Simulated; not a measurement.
# NCH2, r2SCAN: a self-consistent calculation at fixed positions

Program: an electronic-structure code (development build), plane waves with its own PAW datasets. The system is an isolated atom, molecule or cluster in a periodic box.

## Input

Lengths are in Å, energies in eV and positions fractional. Keys for the starting density, mixing and convergence are left out.

```yaml
crystal:
  lattice:
    - [9.818109, 0.0, 0.0]
    - [0.0, 9.930792, 0.0]
    - [0.0, 0.0, 10.009939]
  atoms:
    - { symbol: "N", position: [0.583869046, 0.564347302, 0.441790437], spin: 1.0 }
    - { symbol: C, position: [0.49686517, 0.476908612, 0.478397845] }
    - { symbol: H, position: [0.508774409, 0.450065113, 0.584131187] }
    - { symbol: H, position: [0.416130954, 0.435652698, 0.415868813] }
kpoints:
  mp_grid: { grid: [1, 1, 1], shift: [0.0, 0.0, 0.0] }
magnetization:
  spin_polarized: true
scf:
  occupations: { method: fermi_dirac, width: 0.0232 }
hamiltonian:
  pseudopotentials: { kind: paw }
  xc: r2scan
basis:
  ecutwfc: 500
```

## Result

- Free energy: -666.2432 eV per cell, -166.5608 eV per atom (its zero depends on the PAW datasets)
- Energy extrapolated to zero smearing: -666.2432 eV per cell
- Valence electrons: 11
- k-points at the start of the run: 1
- Spin: collinear
- Total spin moment of the cell: about 1.0 μB

Electrons near each atom are the smooth valence density's integral over a sphere (radii in Å: N 1.02, C 1.06, H 0.66). The spheres may overlap, only waves up to 11 Å⁻¹ are summed, and the values aren't ionic charges. The spin moments are the program's own, from other spheres that don't overlap.

| Atom | Electrons | Spin moment, μB |
|---|---|---|
| N 1 | 4.93 | 0.41 |
| C 2 | 4.77 | -0.03 |
| H 3 | 0.85 | 0.04 |
| H 4 | 0.85 | 0.04 |

Long-wave Fourier components of the smooth valence density, as its integral over the cell times exp(-iG·r), in electrons:

| h k l | d, Å | Re | Im |
|---|---|---|---|
| 0 0 1 | 10.010 | -9.92 | -2.31 |
| 0 1 0 | 9.931 | -9.92 | 0.85 |
| 1 0 0 | 9.818 | -9.67 | 2.09 |
| 0 1 1 | 7.050 | 9.55 | 1.28 |
| 0 1 -1 | 7.050 | 8.37 | -2.81 |
| 1 0 1 | 7.009 | 9.40 | 0.03 |
| 1 0 -1 | 7.009 | 8.07 | -3.78 |
| 1 1 0 | 6.982 | 7.61 | -2.40 |
| 1 -1 0 | 6.982 | 9.88 | -1.23 |
| 1 1 1 | 5.726 | -7.98 | 0.89 |
| 1 1 -1 | 5.726 | -5.85 | 3.42 |
| 1 -1 1 | 5.726 | -9.00 | -0.99 |
| 1 -1 -1 | 5.726 | -8.83 | 3.22 |
| 0 0 2 | 5.005 | 7.20 | 3.81 |

This state isn't known to be the ground state.
